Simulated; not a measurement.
# Pr2Gd2, r2SCAN +U: a self-consistent calculation at fixed positions

Program: an electronic-structure code (development build), plane waves with its own PAW datasets. The cell is a known structure type with other elements put in, at an estimated volume. It was generated, and needn't be a real material.

## Input

Lengths are in Å, energies in eV and positions fractional. Keys for the starting density, mixing and convergence are left out.

```yaml
crystal:
  lattice:
    - [4.049768, 0.0, 0.0]
    - [0.0, 4.049768, 0.0]
    - [0.0, 0.0, 7.215127]
  atoms:
    - { symbol: Pr, position: [0.0, 0.5, 0.146] }
    - { symbol: Pr, position: [0.5, 0.0, 0.854] }
    - { symbol: Gd, position: [0.0, 0.5, 0.695] }
    - { symbol: Gd, position: [0.5, 0.0, 0.305] }
kpoints:
  mp_grid: { grid: [5, 5, 3], shift: [0.5, 0.5, 0.5] }
magnetization:
  spin_polarized: false
scf:
  occupations: { method: fermi_dirac }
hamiltonian:
  pseudopotentials: { kind: paw }
  xc: r2scan
  hubbard:
    projectors: all-electron-ortho-atomic
    sites:
      - { species: Gd, l: f, u_eff: 6.8 }
      - { species: Pr, l: f, u_eff: 5.33 }
basis:
  ecutwfc: 500
```

## Result

- Free energy: -32565.3483 eV per cell, -8141.3371 eV per atom (its zero depends on the PAW datasets)
- Energy extrapolated to zero smearing: -32565.2543 eV per cell
- Valence electrons: 62
- k-points at the start of the run: 38 (the crystal's symmetry wasn't imposed)
- Spin: not polarised

Electrons near each atom are the smooth valence density's integral over a sphere (radii in Å: Pr 1.40, Gd 1.40). The spheres may overlap, only waves up to 11 Å⁻¹ are summed, and the values aren't ionic charges.

| Atom | Electrons |
|---|---|
| Pr 1 | 10.63 |
| Pr 2 | 10.63 |
| Gd 3 | 16.13 |
| Gd 4 | 16.13 |

Eigenvalues of the Hubbard occupation matrices (for one spin):

- Pr 1 4f: 0.01 0.01 0.01 0.01 0.01 0.01 0.99
- Pr 2 4f: 0.01 0.01 0.01 0.01 0.01 0.01 0.99
- Gd 3 4f: 0.00 0.00 0.00 0.98 0.98 0.98 0.98
- Gd 4 4f: 0.00 0.00 0.00 0.98 0.98 0.98 0.98

Long-wave Fourier components of the smooth valence density, as its integral over the cell times exp(-iG·r), in electrons:

| h k l | d, Å | Re | Im |
|---|---|---|---|
| 0 0 1 | 7.215 | 2.51 | 0.00 |
| 0 0 2 | 3.608 | -22.2 | 0.00 |
| 0 1 1 | 3.531 | 0.00 | -11.8 |
| 0 1 -1 | 3.531 | 0.00 | 11.8 |
| 1 0 1 | 3.531 | 0.00 | 11.8 |
| 1 0 -1 | 3.531 | 0.00 | -11.8 |
| 1 1 0 | 2.864 | -30.6 | 0.00 |
| 1 -1 0 | 2.864 | -30.6 | 0.00 |
| 0 1 2 | 2.694 | 0.00 | 21.3 |
| 0 1 -2 | 2.694 | 0.00 | -21.3 |
| 1 0 2 | 2.694 | 0.00 | -21.3 |
| 1 0 -2 | 2.694 | 0.00 | 21.3 |
| 1 1 1 | 2.662 | 0.95 | 0.00 |
| 1 1 -1 | 2.662 | 0.95 | 0.00 |

A later search on this cell and these settings reached a state 2.7 meV per atom lower, so the state above isn't the ground state.
